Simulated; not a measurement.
# H2Y, PBEsol: a self-consistent calculation at fixed positions

Program: an electronic-structure code (development build), plane waves with its own PAW datasets. The cell is a known structure type with other elements put in, at an estimated volume. It was generated, and needn't be a real material.

## Input

Lengths are in Å, energies in eV and positions fractional. Keys for the starting density, mixing and convergence are left out.

```yaml
crystal:
  lattice:
    - [-1.799404, 1.799404, 2.404653]
    - [1.799404, -1.799404, 2.404653]
    - [1.799404, 1.799404, -2.404653]
  atoms:
    - { symbol: H, position: [0.75, 0.25, 0.5] }
    - { symbol: H, position: [0.25, 0.75, 0.5] }
    - { symbol: "Y", position: [0.0, 0.0, 0.0] }
kpoints:
  mp_grid: { grid: [6, 6, 7], shift: [0.0, 0.0, 0.5] }
magnetization:
  spin_polarized: false
scf:
  occupations: { method: fermi_dirac, width: 0.0117 }
  lower_state_search: "off"
hamiltonian:
  pseudopotentials: { kind: paw }
  xc: pbesol
basis:
  ecutwfc: 420
```

## Result

- Free energy: -3828.5643 eV per cell, -1276.1881 eV per atom (its zero depends on the PAW datasets)
- Energy extrapolated to zero smearing: -3828.5643 eV per cell
- Valence electrons: 13
- k-points at the start of the run: 76
- Spin: not polarised

Electrons near each atom are the smooth valence density's integral over a sphere (radii in Å: H 0.66, Y 1.40). The spheres may overlap, only waves up to 11 Å⁻¹ are summed, and the values aren't ionic charges.

| Atom | Electrons |
|---|---|
| H 1 | 0.71 |
| H 2 | 0.71 |
| Y 3 | 9.07 |

Long-wave Fourier components of the smooth valence density, as the integral over the cell of the density times exp(-iG·r), in electrons:

| h k l | d, Å | Re | Im |
|---|---|---|---|
| 0 1 0 | 2.881 | 5.00 | 0.00 |
| 0 1 -1 | 2.881 | 4.99 | 0.00 |
| 1 0 0 | 2.881 | 5.00 | 0.00 |
| 1 0 -1 | 2.881 | 4.99 | 0.00 |
| 0 0 1 | 2.545 | 3.00 | 0.00 |
| 1 -1 0 | 2.545 | 3.00 | 0.00 |
| 1 1 -1 | 2.405 | 2.74 | 0.00 |
| 1 -1 1 | 1.799 | 3.07 | 0.00 |
| 1 -1 -1 | 1.799 | 3.07 | 0.00 |
| 0 2 -1 | 1.748 | 2.86 | 0.00 |
| 1 1 0 | 1.748 | 2.86 | 0.00 |
| 1 1 -2 | 1.748 | 2.86 | 0.00 |
| 2 0 -1 | 1.748 | 2.86 | 0.00 |
| 0 1 1 | 1.526 | 1.34 | 0.00 |

This state isn't known to be the ground state.
